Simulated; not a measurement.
# ScReHg2, r2SCAN with spin-orbit coupling: a self-consistent calculation at fixed positions

Program: an electronic-structure code (development build), plane waves with its own PAW datasets. The cell is a known structure type with other elements put in, then strained and with its atoms displaced. It was generated, and needn't be a real material.

## Input

Lengths are in Å, energies in eV and positions fractional. Keys for the starting density, mixing and convergence are left out.

```yaml
crystal:
  lattice:
    - [0.067401, 3.486887, 3.529311]
    - [3.535624, 0.054457, 3.542255]
    - [3.479788, 3.443995, 0.110293]
  atoms:
    - { symbol: Sc, position: [0.478369, 0.538822, 0.524864] }
    - { symbol: Re, position: [0.015501, 0.946297, 0.027692] }
    - { symbol: Hg, position: [0.238445, 0.232882, 0.194893] }
    - { symbol: Hg, position: [0.762546, 0.813353, 0.676004] }
kpoints:
  mp_grid: { grid: [5, 5, 5], shift: [0.0, 0.0, 0.0] }
magnetization:
  noncollinear: true
  spin_orbit: true
scf:
  occupations: { method: cold, width: 0.2829 }
hamiltonian:
  pseudopotentials: { kind: paw_fr }
  xc: r2scan
basis:
  ecutwfc: 500
```

## Result

- Free energy: -40599.9825 eV per cell, -10149.9956 eV per atom (its zero depends on the PAW datasets)
- Energy extrapolated to zero smearing: -40599.9890 eV per cell
- Valence electrons: 66
- k-points at the start of the run: 63
- Spin: spinor wavefunctions, with every site's spin moment under 0.01 μB

Electrons near each atom are the smooth valence density's integral over a sphere (radii in Å: Sc 1.40, Re 1.40, Hg 1.40). The spheres may overlap, only waves up to 11 Å⁻¹ are summed, and the values aren't ionic charges.

| Atom | Electrons |
|---|---|
| Sc 1 | 9.46 |
| Re 2 | 13.36 |
| Hg 3 | 18.79 |
| Hg 4 | 18.81 |

Long-wave Fourier components of the smooth valence density, as its integral over the cell times exp(-iG·r), in electrons:

| h k l | d, Å | Re | Im |
|---|---|---|---|
| 1 1 1 | 4.089 | -4.70 | 0.74 |
| 0 1 0 | 4.004 | 9.95 | 4.37 |
| 1 0 0 | 3.985 | 5.14 | -2.12 |
| 0 0 1 | 3.920 | 1.13 | -1.32 |
| 1 1 0 | 3.478 | -9.96 | 5.44 |
| 0 1 1 | 3.472 | -10.7 | -8.29 |
| 1 0 1 | 3.437 | -9.50 | -13.6 |
| 1 2 1 | 2.502 | 28.5 | 2.01 |
| 2 1 1 | 2.480 | 30.4 | 4.01 |
| 1 1 2 | 2.446 | 26.6 | 9.45 |
| 1 -1 0 | 2.440 | 30.2 | 2.08 |
| 1 0 -1 | 2.415 | 29.2 | -5.96 |
| 0 1 -1 | 2.411 | 26.6 | -7.38 |
| 2 2 1 | 2.133 | 10.3 | 4.23 |

A later search on this cell and these settings reached a state 3.1 meV per atom lower, so the state above isn't the ground state.
